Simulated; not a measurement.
# DyRu2Si2, PBE +U: a self-consistent calculation at fixed positions

Program: an electronic-structure code (development build), plane waves with its own PAW datasets. The cell is strained, with displaced atoms. It was generated, and needn't be a real material.

## Input

Lengths are in Å, energies in eV and positions fractional. Keys for the starting density, mixing and convergence are left out.

```yaml
crystal:
  lattice:
    - [0.033858, 4.265582, 0.065532]
    - [4.160153, 0.033858, 0.010937]
    - [2.084562, 2.075162, -4.639978]
  atoms:
    - { symbol: Dy, position: [0.002443, 0.021662, 0.994823], spin: 5.0 }
    - { symbol: Ru, position: [0.763916, 0.251834, 0.507205], spin: 2.0 }
    - { symbol: Ru, position: [0.254387, 0.745791, 0.497119], spin: 2.0 }
    - { symbol: Si, position: [0.354409, 0.348594, 0.284719] }
    - { symbol: Si, position: [0.65772, 0.640029, 0.705361] }
kpoints:
  mp_grid: { grid: [5, 5, 4], shift: [0.5, 0.5, 0.5] }
magnetization:
  spin_polarized: true
scf:
  occupations: { method: fermi_dirac, width: 0.0295 }
hamiltonian:
  pseudopotentials: { kind: paw }
  xc: pbe
  hubbard:
    projectors: all-electron-ortho-atomic
    sites: [{ species: Dy, l: f, u: 7.39, j: 0.98 }]
basis:
  ecutwfc: 420
```

## Result

- Free energy: -23638.1526 eV per cell, -4727.6305 eV per atom (its zero depends on the PAW datasets)
- Energy extrapolated to zero smearing: -23638.1502 eV per cell
- Valence electrons: 60
- k-points at the start of the run: 50
- Spin: collinear
- Total spin moment of the cell: about 5.1 μB

Electrons near each atom are the smooth valence density's integral over a sphere (radii in Å: Dy 1.40, Ru 1.40, Si 1.40). The spheres may overlap, only waves up to 11 Å⁻¹ are summed, and the values aren't ionic charges. The spin moments are the program's own, from other spheres that don't overlap.

| Atom | Electrons | Spin moment, μB |
|---|---|---|
| Dy 1 | 17.69 | 5.06 |
| Ru 2 | 15.62 | -0.01 |
| Ru 3 | 15.61 | -0.01 |
| Si 4 | 4.04 | 0.00 |
| Si 5 | 4.16 | 0.00 |

Eigenvalues of the Hubbard occupation matrices (spin up; spin down):

- Dy 1 4f: 1.00 1.00 1.00 1.00 1.00 1.00 1.00; 0.00 0.00 0.00 0.01 0.01 1.00 1.00

Long-wave Fourier components of the smooth valence density, as its integral over the cell times exp(-iG·r), in electrons:

| h k l | d, Å | Re | Im |
|---|---|---|---|
| 0 0 1 | 4.676 | -11.1 | 0.84 |
| 1 0 0 | 3.926 | 13.2 | -0.18 |
| 1 0 1 | 3.835 | 10.7 | 0.37 |
| 0 1 0 | 3.808 | 11.7 | -2.06 |
| 0 1 1 | 3.794 | 13.3 | -1.66 |
| 1 1 1 | 3.001 | -4.77 | -0.16 |
| 1 -1 0 | 2.954 | -4.81 | 2.58 |
| 1 1 0 | 2.556 | 26.8 | -2.49 |
| 1 0 -1 | 2.555 | 12.1 | -0.60 |
| 1 -1 -1 | 2.518 | 26.4 | 0.17 |
| 0 1 -1 | 2.501 | 11.4 | -1.79 |
| 1 1 2 | 2.497 | 26.2 | -2.18 |
| 0 1 2 | 2.489 | 10.4 | -0.63 |
| 1 0 2 | 2.480 | 13.1 | 0.43 |

A later search on this cell and these settings reached a lower state, so the state above isn't the ground state. An open f shell has many self-consistent states, and a run often ends in a higher one.
